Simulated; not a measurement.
# Sr3MgTa2O9, r2SCAN: a self-consistent calculation at fixed positions

Program: an electronic-structure code (development build), plane waves with its own PAW datasets. The cell is a known structure type with other elements put in, at an estimated volume. It was generated, and needn't be a real material.

## Input

Lengths are in Å, energies in eV and positions fractional. Keys for the starting density, mixing and convergence are left out.

```yaml
crystal:
  lattice:
    - [5.620727, 0.0, 0.0]
    - [-2.810359, 4.867692, 0.0]
    - [0.0, 0.0, 6.905633]
  atoms:
    - { symbol: Sr, position: [0.33333, 0.66667, 0.665] }
    - { symbol: Sr, position: [0.66667, 0.33333, 0.335] }
    - { symbol: Sr, position: [0.0, 0.0, 0.0] }
    - { symbol: Mg, position: [0.0, 0.0, 0.5] }
    - { symbol: Ta, position: [0.33333, 0.66667, 0.1776] }
    - { symbol: Ta, position: [0.66667, 0.33333, 0.8224] }
    - { symbol: O, position: [0.5, 0.0, 0.0] }
    - { symbol: O, position: [0.0, 0.5, 0.0] }
    - { symbol: O, position: [0.5, 0.5, 0.0] }
    - { symbol: O, position: [0.17082, 0.34164, 0.32515] }
    - { symbol: O, position: [0.65836, 0.82918, 0.32515] }
    - { symbol: O, position: [0.17082, 0.82918, 0.32515] }
    - { symbol: O, position: [0.34164, 0.17082, 0.67485] }
    - { symbol: O, position: [0.82918, 0.65836, 0.67485] }
    - { symbol: O, position: [0.82918, 0.17082, 0.67485] }
kpoints:
  mp_grid: { grid: [4, 4, 3], shift: [0.0, 0.0, 0.0] }
magnetization:
  spin_polarized: false
scf:
  occupations: { method: gaussian, width: 0.2818 }
  lower_state_search: "off"
hamiltonian:
  pseudopotentials: { kind: paw }
  xc: r2scan
basis:
  ecutwfc: 500
```

## Result

- Free energy: -37623.7210 eV per cell, -2508.2481 eV per atom (its zero depends on the PAW datasets)
- Energy extrapolated to zero smearing: -37623.7210 eV per cell
- Valence electrons: 120
- k-points at the start of the run: 9
- Spin: not polarised

Electrons near each atom are the smooth valence density's integral over a sphere (radii in Å: Sr 1.40, Mg 1.40, Ta 1.40, O 0.95). The spheres may overlap, only waves up to 11 Å⁻¹ are summed, and the values aren't ionic charges.

| Atom | Electrons |
|---|---|
| Sr 1 | 8.00 |
| Sr 2 | 8.00 |
| Sr 3 | 8.02 |
| Mg 4 | 9.82 |
| Ta 5 | 12.31 |
| Ta 6 | 12.31 |
| O 7 | 5.83 |
| O 8 | 5.83 |
| O 9 | 5.83 |
| O 10 | 5.83 |
| O 11 | 5.83 |
| O 12 | 5.83 |
| O 13 | 5.83 |
| O 14 | 5.83 |
| O 15 | 5.83 |

Long-wave Fourier components of the smooth valence density, as its integral over the cell times exp(-iG·r), in electrons:

| h k l | d, Å | Re | Im |
|---|---|---|---|
| 0 0 1 | 6.906 | 1.94 | 0.00 |
| 0 1 0 | 4.868 | -2.01 | 0.00 |
| 1 0 0 | 4.868 | -2.01 | 0.00 |
| 1 -1 0 | 4.868 | -2.01 | 0.00 |
| 0 1 1 | 3.979 | 2.90 | 0.00 |
| 0 1 -1 | 3.979 | -22.0 | 0.00 |
| 1 0 1 | 3.979 | -22.0 | 0.00 |
| 1 0 -1 | 3.979 | 2.90 | 0.00 |
| 1 -1 1 | 3.979 | 2.90 | 0.00 |
| 1 -1 -1 | 3.979 | -22.0 | 0.00 |
| 0 0 2 | 3.453 | -4.04 | 0.00 |
| 0 1 2 | 2.816 | 18.6 | 0.00 |
| 0 1 -2 | 2.816 | 2.37 | 0.00 |
| 1 0 2 | 2.816 | 2.37 | 0.00 |

This state isn't known to be the ground state.
